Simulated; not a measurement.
# ReCaBa2O6, r2SCAN: a self-consistent calculation at fixed positions

Program: an electronic-structure code (development build), plane waves with its own PAW datasets. The cell is a known structure type with other elements put in, at an estimated volume. It was generated, and needn't be a real material.

## Input

Lengths are in Å, energies in eV and positions fractional. Keys for the starting density, mixing and convergence are left out.

```yaml
crystal:
  lattice:
    - [0.0, 4.16652007, 4.16652007]
    - [4.16652007, 0.0, 4.16652007]
    - [4.16652007, 4.16652007, 0.0]
  atoms:
    - { symbol: Re, position: [0.0, 0.0, 0.0], spin: 1.0 }
    - { symbol: Ca, position: [0.5, 0.5, 0.5] }
    - { symbol: Ba, position: [0.25, 0.25, 0.25] }
    - { symbol: Ba, position: [0.75, 0.75, 0.75] }
    - { symbol: O, position: [0.773609626, 0.226390374, 0.226390374] }
    - { symbol: O, position: [0.226390374, 0.773609626, 0.773609626] }
    - { symbol: O, position: [0.226390374, 0.773609626, 0.226390374] }
    - { symbol: O, position: [0.773609626, 0.226390374, 0.773609626] }
    - { symbol: O, position: [0.226390374, 0.226390374, 0.773609626] }
    - { symbol: O, position: [0.773609626, 0.773609626, 0.226390374] }
kpoints:
  mp_grid: { grid: [4, 4, 4], shift: [0.0, 0.0, 0.0] }
magnetization:
  spin_polarized: true
scf:
  occupations: { method: fermi_dirac, width: 0.0857 }
hamiltonian:
  pseudopotentials: { kind: paw }
  xc: r2scan
basis:
  ecutwfc: 500
```

## Result

- Free energy: -28055.0559 eV per cell, -2805.5056 eV per atom (its zero depends on the PAW datasets)
- Energy extrapolated to zero smearing: -28055.0146 eV per cell
- Valence electrons: 81
- k-points at the start of the run: 8
- Spin: collinear
- Total spin moment of the cell: about 0.9 μB

Electrons near each atom are the smooth valence density's integral over a sphere (radii in Å: Re 1.40, Ca 1.40, Ba 1.40, O 0.95). The spheres may overlap, only waves up to 11 Å⁻¹ are summed, and the values aren't ionic charges. The spin moments are the program's own, from other spheres that don't overlap.

| Atom | Electrons | Spin moment, μB |
|---|---|---|
| Re 1 | 15.02 | 0.40 |
| Ca 2 | 8.78 | 0.01 |
| Ba 3 | 7.35 | 0.01 |
| Ba 4 | 7.35 | 0.01 |
| O 5 | 5.78 | 0.01 |
| O 6 | 5.78 | 0.01 |
| O 7 | 5.78 | 0.01 |
| O 8 | 5.78 | 0.01 |
| O 9 | 5.78 | 0.01 |
| O 10 | 5.78 | 0.01 |

Long-wave Fourier components of the smooth valence density, as the integral over the cell of the density times exp(-iG·r), in electrons:

| h k l | d, Å | Re | Im |
|---|---|---|---|
| 0 1 0 | 4.811 | 8.50 | 0.00 |
| 1 0 0 | 4.811 | 8.50 | 0.00 |
| 1 1 1 | 4.811 | 8.50 | 0.00 |
| 0 0 1 | 4.811 | 8.50 | 0.00 |
| 0 1 1 | 4.167 | 17.7 | 0.00 |
| 1 0 1 | 4.167 | 17.7 | 0.00 |
| 1 1 0 | 4.167 | 17.7 | 0.00 |
| 1 -1 0 | 2.946 | 11.8 | 0.00 |
| 0 1 -1 | 2.946 | 11.8 | 0.00 |
| 1 0 -1 | 2.946 | 11.8 | 0.00 |
| 1 1 2 | 2.946 | 11.8 | 0.00 |
| 1 2 1 | 2.946 | 11.8 | 0.00 |
| 2 1 1 | 2.946 | 11.8 | 0.00 |
| 0 2 1 | 2.513 | 0.61 | 0.00 |

This state isn't known to be the ground state.
